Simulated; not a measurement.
# Ni2Ti2O6, r2SCAN: a self-consistent calculation at fixed positions

Program: an electronic-structure code (development build), plane waves with its own PAW datasets. The cell matches entry 9007389 of the Crystallography Open Database, at 0.975 times its volume per atom.

## Input

Lengths are in Å, energies in eV and positions fractional. Keys for the starting density, mixing and convergence are left out.

```yaml
crystal:
  lattice:
    - [2.49498, 4.321425, 0.0]
    - [-2.49498, 4.321425, 0.0]
    - [0.0, -2.88095, 4.558969]
  atoms:
    - { symbol: Ni, position: [0.3506, 0.3506, 0.0518] }
    - { symbol: Ni, position: [0.6494, 0.6494, 0.9482] }
    - { symbol: Ti, position: [0.1445, 0.1445, 0.4335] }
    - { symbol: Ti, position: [0.8555, 0.8555, 0.5665] }
    - { symbol: O, position: [0.5606, 0.9482, 0.7365] }
    - { symbol: O, position: [0.2277, 0.5606, 0.7365] }
    - { symbol: O, position: [0.9482, 0.2277, 0.7365] }
    - { symbol: O, position: [0.4394, 0.0518, 0.2635] }
    - { symbol: O, position: [0.7723, 0.4394, 0.2635] }
    - { symbol: O, position: [0.0518, 0.7723, 0.2635] }
kpoints:
  mp_grid: { grid: [5, 5, 4], shift: [0.0, 0.0, 0.5] }
magnetization:
  spin_polarized: false
scf:
  occupations: { method: fermi_dirac }
  lower_state_search: "off"
hamiltonian:
  pseudopotentials: { kind: paw }
  xc: r2scan
basis:
  ecutwfc: 500
```

## Result

- Free energy: -20117.0704 eV per cell, -2011.7070 eV per atom (its zero depends on the PAW datasets)
- Energy extrapolated to zero smearing: -20116.9045 eV per cell
- Valence electrons: 96
- k-points at the start of the run: 50
- Spin: not polarised

Electrons near each atom are the smooth valence density's integral over a sphere (radii in Å: Ni 1.38, Ti 1.40, O 0.95). The spheres may overlap, only waves up to 11 Å⁻¹ are summed, and the values aren't ionic charges.

| Atom | Electrons |
|---|---|
| Ni 1 | 17.69 |
| Ni 2 | 17.69 |
| Ti 3 | 12.30 |
| Ti 4 | 12.30 |
| O 5 | 5.79 |
| O 6 | 5.79 |
| O 7 | 5.79 |
| O 8 | 5.79 |
| O 9 | 5.79 |
| O 10 | 5.79 |

Long-wave Fourier components of the smooth valence density, as its integral over the cell times exp(-iG·r), in electrons:

| h k l | d, Å | Re | Im |
|---|---|---|---|
| 0 0 1 | 4.559 | 9.97 | 0.00 |
| 0 1 0 | 4.121 | -5.50 | 0.00 |
| 1 0 0 | 4.121 | -5.50 | 0.00 |
| 1 1 -1 | 4.121 | -5.50 | 0.00 |
| 0 1 -1 | 3.653 | -15.9 | 0.00 |
| 1 0 -1 | 3.653 | -15.9 | 0.00 |
| 1 1 0 | 3.653 | -15.9 | 0.00 |
| 0 1 1 | 2.681 | -30.1 | 0.00 |
| 1 0 1 | 2.681 | -30.1 | 0.00 |
| 1 1 -2 | 2.681 | -30.1 | 0.00 |
| 1 2 -1 | 2.495 | 25.5 | 0.00 |
| 1 -1 0 | 2.495 | 25.5 | 0.00 |
| 2 1 -1 | 2.495 | 25.5 | 0.00 |
| 0 1 -2 | 2.311 | -2.32 | 0.00 |

This state isn't known to be the ground state.
